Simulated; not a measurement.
# LuSn3, a composed functional: a self-consistent calculation at fixed positions

Program: an electronic-structure code (development build), plane waves with its own PAW datasets. The cell is a known structure type with other elements put in, at an estimated volume. It was generated, and needn't be a real material.

## Input

Lengths are in Å, energies in eV and positions fractional. Keys for the starting density, mixing and convergence are left out.

```yaml
crystal:
  lattice:
    - [4.640948, 0.0, 0.0]
    - [0.0, 4.640948, 0.0]
    - [0.0, 0.0, 4.640948]
  atoms:
    - { symbol: Lu, position: [0.0, 0.0, 0.0] }
    - { symbol: Sn, position: [0.0, 0.5, 0.5] }
    - { symbol: Sn, position: [0.5, 0.0, 0.5] }
    - { symbol: Sn, position: [0.5, 0.5, 0.0] }
kpoints:
  mp_grid: { grid: [4, 4, 4], shift: [0.0, 0.0, 0.0] }
magnetization:
  spin_polarized: false
scf:
  occupations: { method: fermi_dirac }
  lower_state_search: "off"
hamiltonian:
  pseudopotentials: { kind: paw }
  xc: { exchange: r2scan, correlation: pbesol }
basis:
  ecutwfc: 500
```

## Result

- Free energy: -32899.5148 eV per cell, -8224.8787 eV per atom (its zero depends on the PAW datasets)
- Energy extrapolated to zero smearing: -32899.4806 eV per cell
- Valence electrons: 67
- k-points at the start of the run: 10
- Spin: not polarised

Electrons near each atom are the smooth valence density's integral over a sphere (radii in Å: Lu 1.40, Sn 1.40). The spheres may overlap, only waves up to 11 Å⁻¹ are summed, and the values aren't ionic charges.

| Atom | Electrons |
|---|---|
| Lu 1 | 22.80 |
| Sn 2 | 12.23 |
| Sn 3 | 12.23 |
| Sn 4 | 12.23 |

Long-wave Fourier components of the smooth valence density, as its integral over the cell times exp(-iG·r), in electrons:

| h k l | d, Å | Re | Im |
|---|---|---|---|
| 0 0 1 | 4.641 | 9.96 | 0.00 |
| 0 1 0 | 4.641 | 9.96 | 0.00 |
| 1 0 0 | 4.641 | 9.96 | 0.00 |
| 0 1 1 | 3.282 | 9.14 | 0.00 |
| 0 1 -1 | 3.282 | 9.14 | 0.00 |
| 1 0 1 | 3.282 | 9.14 | 0.00 |
| 1 0 -1 | 3.282 | 9.14 | 0.00 |
| 1 1 0 | 3.282 | 9.14 | 0.00 |
| 1 -1 0 | 3.282 | 9.14 | 0.00 |
| 1 1 1 | 2.679 | 38.0 | 0.00 |
| 1 1 -1 | 2.679 | 38.0 | 0.00 |
| 1 -1 1 | 2.679 | 38.0 | 0.00 |
| 1 -1 -1 | 2.679 | 38.0 | 0.00 |
| 0 0 2 | 2.321 | 33.1 | 0.00 |

This state isn't known to be the ground state.
